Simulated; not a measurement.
# B2Be4O6F2, r2SCAN: a self-consistent calculation at fixed positions

Program: an electronic-structure code (development build), plane waves with its own PAW datasets. The cell matches entry 4347898 of the Crystallography Open Database, at 1.027 times its volume per atom.

## Input

Lengths are in Å, energies in eV and positions fractional. Keys for the starting density, mixing and convergence are left out.

```yaml
crystal:
  lattice:
    - [4.482593, 0.0, 0.0]
    - [-2.241297, 3.882045, 0.0]
    - [-2.241297, 1.294015, 8.393556]
  atoms:
    - { symbol: B, position: [0.75, 0.25, 0.2501] }
    - { symbol: B, position: [0.25, 0.75, 0.7499] }
    - { symbol: Be, position: [0.43716, 0.56284, 0.31148] }
    - { symbol: Be, position: [0.06284, 0.93716, 0.18852] }
    - { symbol: Be, position: [0.56284, 0.43716, 0.68852] }
    - { symbol: Be, position: [0.93716, 0.06284, 0.81148] }
    - { symbol: O, position: [0.05878, 0.25, 0.2501] }
    - { symbol: O, position: [0.75, 0.55868, 0.2501] }
    - { symbol: O, position: [0.44132, 0.94122, 0.2501] }
    - { symbol: O, position: [0.94122, 0.75, 0.7499] }
    - { symbol: O, position: [0.25, 0.44132, 0.7499] }
    - { symbol: O, position: [0.55868, 0.05878, 0.7499] }
    - { symbol: F, position: [0.5, 0.5, 0.5] }
    - { symbol: F, position: [0.0, 0.0, 0.0] }
kpoints:
  mp_grid: { grid: [5, 5, 2], shift: [0.0, 0.0, 0.0] }
magnetization:
  spin_polarized: false
scf:
  occupations: { method: fermi_dirac, width: 0.0198 }
  lower_state_search: "off"
hamiltonian:
  pseudopotentials: { kind: paw }
  xc: r2scan
basis:
  ecutwfc: 500
```

## Result

- Free energy: -5738.1143 eV per cell, -409.8653 eV per atom (its zero depends on the PAW datasets)
- Energy extrapolated to zero smearing: -5738.1143 eV per cell
- Valence electrons: 64
- k-points at the start of the run: 26
- Spin: not polarised

Electrons near each atom are the smooth valence density's integral over a sphere (radii in Å: B 1.15, Be 1.31, O 0.95, F 0.96). The spheres may overlap, only waves up to 11 Å⁻¹ are summed, and the values aren't ionic charges.

| Atom | Electrons |
|---|---|
| B 1 | 5.20 |
| B 2 | 5.20 |
| Be 3 | 4.60 |
| Be 4 | 4.59 |
| Be 5 | 4.60 |
| Be 6 | 4.59 |
| O 7 | 6.02 |
| O 8 | 6.02 |
| O 9 | 6.02 |
| O 10 | 6.02 |
| O 11 | 6.02 |
| O 12 | 6.02 |
| F 13 | 6.84 |
| F 14 | 6.84 |

Long-wave Fourier components of the smooth valence density, as the integral over the cell of the density times exp(-iG·r), in electrons:

| h k l | d, Å | Re | Im |
|---|---|---|---|
| 0 0 1 | 8.394 | -0.03 | 0.00 |
| 0 0 2 | 4.197 | -25.2 | 0.00 |
| 0 1 1 | 3.710 | 8.35 | 0.00 |
| 1 -1 0 | 3.710 | 8.35 | 0.00 |
| 1 0 -1 | 3.710 | 8.35 | 0.00 |
| 0 1 -1 | 3.304 | 16.7 | 0.00 |
| 1 -1 -2 | 3.304 | 16.7 | 0.00 |
| 1 0 1 | 3.304 | 16.7 | 0.00 |
| 0 0 3 | 2.798 | 0.05 | 0.00 |
| 0 1 3 | 2.445 | 12.5 | 0.00 |
| 1 -1 2 | 2.445 | 12.5 | 0.00 |
| 1 0 -3 | 2.445 | 12.5 | 0.00 |
| 1 -2 -1 | 2.241 | 0.39 | 0.00 |
| 1 1 0 | 2.241 | 0.39 | 0.00 |

This state isn't known to be the ground state.
